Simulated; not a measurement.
# Mn4As4, PBE: a self-consistent calculation at fixed positions

Program: an electronic-structure code (development build), plane waves with its own PAW datasets. The cell is a known structure type with other elements put in, at an estimated volume. It was generated, and needn't be a real material.

## Input

Lengths are in Å, energies in eV and positions fractional. Keys for the starting density, mixing and convergence are left out.

```yaml
crystal:
  lattice:
    - [3.68925, 6.389962, 0.0]
    - [-1.844625, 3.194981, 0.0]
    - [0.0, 0.0, 5.130332]
  atoms:
    - { symbol: Mn, position: [0.0, 0.0, 0.0], spin: 4.5 }
    - { symbol: Mn, position: [0.5, 0.0, 0.0], spin: 4.5 }
    - { symbol: Mn, position: [0.0, 0.0, 0.5], spin: 4.5 }
    - { symbol: Mn, position: [0.5, 0.0, 0.5], spin: 4.5 }
    - { symbol: As, position: [0.166665, 0.33334, 0.25] }
    - { symbol: As, position: [0.666665, 0.33334, 0.25] }
    - { symbol: As, position: [0.33333, 0.66667, 0.75] }
    - { symbol: As, position: [0.83333, 0.66667, 0.75] }
kpoints:
  mp_grid: { grid: [3, 6, 4], shift: [0.0, 0.0, 0.0] }
magnetization:
  spin_polarized: true
scf:
  occupations: { method: cold, width: 0.0107 }
hamiltonian:
  pseudopotentials: { kind: paw }
  xc: pbe
basis:
  ecutwfc: 420
```

## Result

- Free energy: -35021.4551 eV per cell, -4377.6819 eV per atom (its zero depends on the PAW datasets)
- Energy extrapolated to zero smearing: -35021.4551 eV per cell
- Valence electrons: 120
- k-points at the start of the run: 24
- Spin: collinear
- Total spin moment of the cell: about 10.2 μB

Electrons near each atom are the smooth valence density's integral over a sphere (radii in Å: Mn 1.40, As 1.40). The spheres may overlap, only waves up to 11 Å⁻¹ are summed, and the values aren't ionic charges. The spin moments are the program's own, from other spheres that don't overlap.

| Atom | Electrons | Spin moment, μB |
|---|---|---|
| Mn 1 | 14.81 | 2.53 |
| Mn 2 | 14.81 | 2.53 |
| Mn 3 | 14.81 | 2.53 |
| Mn 4 | 14.81 | 2.53 |
| As 5 | 14.33 | -0.09 |
| As 6 | 14.33 | -0.09 |
| As 7 | 14.33 | -0.09 |
| As 8 | 14.33 | -0.09 |

Long-wave Fourier components of the smooth valence density, as its integral over the cell times exp(-iG·r), in electrons:

| h k l | d, Å | Re | Im |
|---|---|---|---|
| 2 0 0 | 3.195 | 22.4 | 0.00 |
| 2 1 0 | 3.195 | 22.4 | 0.00 |
| 0 1 0 | 3.195 | 22.4 | 0.00 |
| 2 0 1 | 2.712 | -32.4 | 0.00 |
| 2 0 -1 | 2.712 | 32.4 | 0.00 |
| 0 1 1 | 2.712 | -32.4 | 0.00 |
| 0 1 -1 | 2.712 | 32.4 | 0.00 |
| 2 1 1 | 2.712 | 32.4 | 0.00 |
| 2 1 -1 | 2.712 | -32.4 | 0.00 |
| 0 0 2 | 2.565 | 1.25 | 0.00 |
| 2 0 2 | 2.000 | 44.1 | 0.00 |
| 2 0 -2 | 2.000 | 44.1 | 0.00 |
| 0 1 2 | 2.000 | 44.1 | 0.00 |
| 0 1 -2 | 2.000 | 44.1 | 0.00 |

This state isn't known to be the ground state.
